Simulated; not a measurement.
# SmFe5, PBE +U: a self-consistent calculation at fixed positions

Program: an electronic-structure code (development build), plane waves with its own PAW datasets. The cell matches entry 1522578 of the Crystallography Open Database, at 0.980 times its volume per atom.

## Input

Lengths are in Å, energies in eV and positions fractional. Keys for the starting density, mixing and convergence are left out.

```yaml
crystal:
  lattice:
    - [4.92612201, 0.0, 0.0]
    - [-2.463061, 4.26615077, 0.0]
    - [0.0, 0.0, 4.1216545]
  atoms:
    - { symbol: Sm, position: [0.0, 0.0, 0.0], spin: 5.0 }
    - { symbol: Fe, position: [0.3333, 0.6667, 0.0], spin: -4.0 }
    - { symbol: Fe, position: [0.6666, 0.3333, 0.0], spin: 4.0 }
    - { symbol: Fe, position: [0.5, 0.0, 0.5], spin: -4.0 }
    - { symbol: Fe, position: [0.5, 0.5, 0.5], spin: 4.0 }
    - { symbol: Fe, position: [0.0, 0.5, 0.5], spin: -4.0 }
kpoints:
  mp_grid: { grid: [4, 4, 5], shift: [0.0, 0.0, 0.5] }
magnetization:
  spin_polarized: true
scf:
  occupations: { method: fermi_dirac }
hamiltonian:
  pseudopotentials: { kind: paw }
  xc: pbe
  hubbard:
    projectors: all-electron-ortho-atomic
    sites: [{ species: Sm, l: f, u_eff: 3.75 }]
basis:
  ecutwfc: 420
```

## Result

- Free energy: -30645.6765 eV per cell, -5107.6127 eV per atom (its zero depends on the PAW datasets)
- Energy extrapolated to zero smearing: -30645.5579 eV per cell
- Valence electrons: 96
- k-points at the start of the run: 30
- Spin: collinear
- Total spin moment of the cell: about -5.0 μB

Electrons near each atom are the smooth valence density's integral over a sphere (radii in Å: Sm 1.40, Fe 1.40). The spheres may overlap, only waves up to 11 Å⁻¹ are summed, and the values aren't ionic charges. The spin moments are the program's own, from other spheres that don't overlap.

| Atom | Electrons | Spin moment, μB |
|---|---|---|
| Sm 1 | 13.82 | 5.33 |
| Fe 2 | 15.89 | -2.26 |
| Fe 3 | 15.89 | -2.26 |
| Fe 4 | 15.94 | -2.12 |
| Fe 5 | 15.94 | -2.12 |
| Fe 6 | 15.94 | -2.12 |

Eigenvalues of the Hubbard occupation matrices (spin up; spin down):

- Sm 1 4f: 0.04 0.24 0.99 0.99 0.99 0.99 0.99; 0.00 0.00 0.01 0.01 0.01 0.01 0.01

Long-wave Fourier components of the smooth valence density, as its integral over the cell times exp(-iG·r), in electrons:

| h k l | d, Å | Re | Im |
|---|---|---|---|
| 0 1 0 | 4.266 | -15.4 | 0.00 |
| 1 0 0 | 4.266 | -15.4 | 0.00 |
| 1 -1 0 | 4.266 | -15.4 | 0.00 |
| 0 0 1 | 4.122 | -2.05 | 0.00 |
| 0 1 1 | 2.964 | 8.56 | 0.00 |
| 0 1 -1 | 2.964 | 8.56 | 0.00 |
| 1 0 1 | 2.964 | 8.56 | 0.00 |
| 1 0 -1 | 2.964 | 8.56 | 0.00 |
| 1 -1 1 | 2.964 | 8.56 | 0.00 |
| 1 -1 -1 | 2.964 | 8.56 | 0.00 |
| 1 1 0 | 2.463 | 16.9 | 0.01 |
| 1 -2 0 | 2.463 | 16.9 | 0.01 |
| 2 -1 0 | 2.463 | 16.9 | 0.01 |
| 0 2 0 | 2.133 | 23.3 | 0.00 |

This state isn't known to be the ground state. An open f shell has many self-consistent states, and a run often ends in a higher one.
